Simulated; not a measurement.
# Sc2Cr2O6, PBE +U: a self-consistent calculation at fixed positions

Program: an electronic-structure code (development build), plane waves with its own PAW datasets. The cell is a known structure type with other elements put in, at an estimated volume. It was generated, and needn't be a real material.

## Input

Lengths are in Å, energies in eV and positions fractional. Keys for the starting density, mixing and convergence are left out.

```yaml
crystal:
  lattice:
    - [2.64990829, 4.58977593, 0.0]
    - [-2.64990829, 4.58977593, 0.0]
    - [0.0, -3.0598469, 4.73751698]
  atoms:
    - { symbol: Sc, position: [0.2105, 0.2105, 0.6315] }
    - { symbol: Sc, position: [0.7105, 0.7105, 0.1315] }
    - { symbol: Cr, position: [0.0, 0.0, 0.0] }
    - { symbol: Cr, position: [0.5, 0.5, 0.5] }
    - { symbol: O, position: [0.1205, 0.3997, 0.3135] }
    - { symbol: O, position: [0.7933, 0.1205, 0.3135] }
    - { symbol: O, position: [0.3997, 0.7933, 0.3135] }
    - { symbol: O, position: [0.2933, 0.8997, 0.8135] }
    - { symbol: O, position: [0.8997, 0.6205, 0.8135] }
    - { symbol: O, position: [0.6205, 0.2933, 0.8135] }
kpoints:
  mp_grid: { grid: [4, 4, 4], shift: [0.0, 0.0, 0.5] }
magnetization:
  spin_polarized: true
scf:
  occupations: { method: fermi_dirac }
hamiltonian:
  pseudopotentials: { kind: paw }
  xc: pbe
  hubbard:
    projectors: all-electron-ortho-atomic
    sites:
      - { species: Cr, l: d, u_eff: 3.25 }
      - { species: O, l: p, u_eff: 0.0 }
    v: [{ species: [Cr, O], l: [d, p], v: 1.32, r_cut: 2.397 }]
basis:
  ecutwfc: 420
```

## Result

- Free energy: -14442.1913 eV per cell, -1444.2191 eV per atom (its zero depends on the PAW datasets)
- Energy extrapolated to zero smearing: -14442.1913 eV per cell
- Valence electrons: 86
- k-points at the start of the run: 32 (the crystal's symmetry wasn't imposed)
- Spin: collinear
- Total spin moment of the cell: about 6.0 μB

Electrons near each atom are the smooth valence density's integral over a sphere (radii in Å: Sc 1.40, Cr 1.40, O 0.95). The spheres may overlap, only waves up to 11 Å⁻¹ are summed, and the values aren't ionic charges. The spin moments are the program's own, from other spheres that don't overlap.

| Atom | Electrons | Spin moment, μB |
|---|---|---|
| Sc 1 | 9.89 | 0.02 |
| Sc 2 | 9.89 | 0.02 |
| Cr 3 | 13.53 | 2.45 |
| Cr 4 | 13.53 | 2.45 |
| O 5 | 5.71 | -0.01 |
| O 6 | 5.71 | -0.01 |
| O 7 | 5.71 | -0.01 |
| O 8 | 5.71 | -0.01 |
| O 9 | 5.71 | -0.01 |
| O 10 | 5.71 | -0.01 |

Long-wave Fourier components of the smooth valence density, as its integral over the cell times exp(-iG·r), in electrons:

| h k l | d, Å | Re | Im |
|---|---|---|---|
| 1 1 0 | 3.856 | 10.2 | -10.1 |
| 0 1 -1 | 3.856 | 10.2 | 10.1 |
| 1 0 -1 | 3.856 | 10.2 | 10.1 |
| 0 1 1 | 2.810 | 21.0 | 9.56 |
| 1 0 1 | 2.810 | 21.0 | 9.56 |
| 1 1 -2 | 2.810 | 21.0 | -9.56 |
| 1 2 -1 | 2.650 | 16.4 | 0.00 |
| 2 1 -1 | 2.650 | 16.4 | 0.00 |
| 1 -1 0 | 2.650 | 16.4 | 0.00 |
| 0 0 2 | 2.369 | -0.75 | 5.94 |
| 1 2 0 | 2.313 | 16.7 | -7.03 |
| 2 1 0 | 2.313 | -16.7 | 7.03 |
| 1 -1 1 | 2.313 | 16.7 | -7.03 |
| 1 -1 -1 | 2.313 | -16.7 | -7.03 |

This state isn't known to be the ground state.
